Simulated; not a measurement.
# Pt4Eu4Ge4, PBEsol: a self-consistent calculation at fixed positions

Program: an electronic-structure code (development build), plane waves with its own PAW datasets. The cell is strained, with displaced atoms. It was generated, and needn't be a real material.

## Input

Lengths are in Å, energies in eV and positions fractional. Keys for the starting density, mixing and convergence are left out.

```yaml
crystal:
  lattice:
    - [6.549796, -0.006216, -0.051741]
    - [-0.006216, 6.509339, -0.042124]
    - [-0.051741, -0.042124, 6.36206]
  atoms:
    - { symbol: Pt, position: [0.413066, 0.391411, 0.379598] }
    - { symbol: Pt, position: [0.073705, 0.610015, 0.893407] }
    - { symbol: Pt, position: [0.929784, 0.0859, 0.590984] }
    - { symbol: Pt, position: [0.584293, 0.925955, 0.070548] }
    - { symbol: Eu, position: [0.136376, 0.132844, 0.153011] }
    - { symbol: Eu, position: [0.388739, 0.868389, 0.635502] }
    - { symbol: Eu, position: [0.625387, 0.360836, 0.860897] }
    - { symbol: Eu, position: [0.85032, 0.625111, 0.345412] }
    - { symbol: Ge, position: [0.864689, 0.815454, 0.843317] }
    - { symbol: Ge, position: [0.663347, 0.179627, 0.333702] }
    - { symbol: Ge, position: [0.314168, 0.708121, 0.175041] }
    - { symbol: Ge, position: [0.157912, 0.29838, 0.665226] }
kpoints:
  mp_grid: { grid: [3, 3, 3], shift: [0.5, 0.5, 0.5] }
magnetization:
  spin_polarized: true
scf:
  occupations: { method: methfessel_paxton, width: 0.0457 }
hamiltonian:
  pseudopotentials: { kind: paw }
  xc: pbesol
basis:
  ecutwfc: 420
```

## Result

- Free energy: -101214.2535 eV per cell, -8434.5211 eV per atom (its zero depends on the PAW datasets)
- Energy extrapolated to zero smearing: -101214.2540 eV per cell
- Valence electrons: 196
- k-points at the start of the run: 14
- Spin: collinear
- Total spin moment of the cell: about 27.7 μB

Electrons near each atom are the smooth valence density's integral over a sphere (radii in Å: Pt 1.40, Eu 1.40, Ge 1.40). The spheres may overlap, only waves up to 11 Å⁻¹ are summed, and the values aren't ionic charges. The spin moments are the program's own, from other spheres that don't overlap.

| Atom | Electrons | Spin moment, μB |
|---|---|---|
| Pt 1 | 17.28 | -0.03 |
| Pt 2 | 17.59 | -0.01 |
| Pt 3 | 17.40 | -0.01 |
| Pt 4 | 17.18 | -0.03 |
| Eu 5 | 14.81 | 6.64 |
| Eu 6 | 14.79 | 6.71 |
| Eu 7 | 14.76 | 6.75 |
| Eu 8 | 14.77 | 6.75 |
| Ge 9 | 14.29 | -0.01 |
| Ge 10 | 13.63 | -0.01 |
| Ge 11 | 13.26 | -0.01 |
| Ge 12 | 13.64 | -0.01 |

Long-wave Fourier components of the smooth valence density, as its integral over the cell times exp(-iG·r), in electrons:

| h k l | d, Å | Re | Im |
|---|---|---|---|
| 1 0 0 | 6.549 | 1.76 | -0.78 |
| 0 1 0 | 6.509 | 6.75 | -1.59 |
| 0 0 1 | 6.361 | 1.75 | -1.91 |
| 1 -1 0 | 4.621 | -0.96 | 6.12 |
| 1 1 0 | 4.612 | -1.23 | 15.3 |
| 1 0 -1 | 4.600 | 1.36 | -20.9 |
| 0 1 -1 | 4.579 | 3.58 | 22.9 |
| 1 0 1 | 4.527 | -1.31 | 24.1 |
| 0 1 1 | 4.520 | -3.21 | 26.5 |
| 1 1 -1 | 3.771 | -11.9 | 9.04 |
| 1 -1 -1 | 3.742 | -13.5 | -6.22 |
| 1 -1 1 | 3.735 | -17.3 | -3.32 |
| 1 1 1 | 3.698 | -11.8 | 4.06 |
| 2 0 0 | 3.275 | 5.62 | -1.57 |

This state isn't known to be the ground state.
